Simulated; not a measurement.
# Re4N8H, PBE: a self-consistent calculation at fixed positions

Program: an electronic-structure code (development build), plane waves with its own PAW datasets. The cell is a crystal's, with a point defect. It was generated, and needn't be a real material.

## Input

Lengths are in Å, energies in eV and positions fractional. Keys for the starting density, mixing and convergence are left out.

```yaml
crystal:
  lattice:
    - [3.682662, 0.005269, 0.00486]
    - [0.009312, 6.547499, -0.013656]
    - [-1.834285, -0.012447, 4.711201]
  atoms:
    - { symbol: Re, position: [0.418733, 0.342423, 0.205389] }
    - { symbol: Re, position: [0.658654, 0.834267, 0.301699] }
    - { symbol: Re, position: [0.652105, 0.651333, 0.798959] }
    - { symbol: Re, position: [0.396081, 0.132374, 0.702248] }
    - { symbol: "N", position: [0.137645, 0.058092, 0.020398] }
    - { symbol: "N", position: [0.797182, 0.53432, 0.478183] }
    - { symbol: "N", position: [0.784545, 0.968527, 0.973238] }
    - { symbol: "N", position: [0.213116, 0.450338, 0.525048] }
    - { symbol: "N", position: [0.271306, 0.625396, 0.064108] }
    - { symbol: "N", position: [0.735895, 0.147957, 0.47648] }
    - { symbol: "N", position: [0.761305, 0.363066, 0.978545] }
    - { symbol: "N", position: [0.258148, 0.837228, 0.533387] }
    - { symbol: H, position: [0.800506, 0.946786, 0.740021] }
kpoints:
  mp_grid: { grid: [5, 3, 4], shift: [0.0, 0.0, 0.0] }
magnetization:
  spin_polarized: false
scf:
  occupations: { method: fermi_dirac, width: 0.0165 }
  lower_state_search: "off"
hamiltonian:
  pseudopotentials: { kind: paw }
  xc: pbe
basis:
  ecutwfc: 420
```

## Result

- Free energy: -46552.1866 eV per cell, -3580.9374 eV per atom (its zero depends on the PAW datasets)
- Energy extrapolated to zero smearing: -46552.1853 eV per cell
- Valence electrons: 101
- k-points at the start of the run: 31
- Spin: not polarised

Electrons near each atom are the smooth valence density's integral over a sphere (radii in Å: Re 1.40, N 1.02, H 0.66). The spheres may overlap, only waves up to 11 Å⁻¹ are summed, and the values aren't ionic charges.

| Atom | Electrons |
|---|---|
| Re 1 | 14.44 |
| Re 2 | 14.04 |
| Re 3 | 14.16 |
| Re 4 | 14.33 |
| N 5 | 5.26 |
| N 6 | 5.13 |
| N 7 | 5.60 |
| N 8 | 4.95 |
| N 9 | 5.01 |
| N 10 | 5.12 |
| N 11 | 5.00 |
| N 12 | 5.05 |
| H 13 | 0.78 |

Long-wave Fourier components of the smooth valence density, as the integral over the cell of the density times exp(-iG·r), in electrons:

| h k l | d, Å | Re | Im |
|---|---|---|---|
| 0 1 0 | 6.547 | 0.26 | 0.44 |
| 0 0 1 | 4.714 | -0.72 | 0.20 |
| 0 1 -1 | 3.833 | -1.32 | -4.25 |
| 0 1 1 | 3.818 | -2.12 | 1.68 |
| 1 0 0 | 3.433 | -21.4 | 6.44 |
| 1 0 -1 | 3.427 | 1.41 | 0.53 |
| 0 2 0 | 3.274 | -2.49 | -1.74 |
| 1 1 0 | 3.042 | -10.3 | 2.19 |
| 1 1 -1 | 3.041 | -4.64 | 2.68 |
| 1 -1 0 | 3.039 | 12.5 | -2.03 |
| 1 -1 -1 | 3.031 | -2.13 | 3.49 |
| 0 2 -1 | 2.694 | -20.4 | -4.65 |
| 0 2 1 | 2.684 | 23.1 | 2.53 |
| 1 0 1 | 2.394 | 1.09 | 1.20 |

This state isn't known to be the ground state.
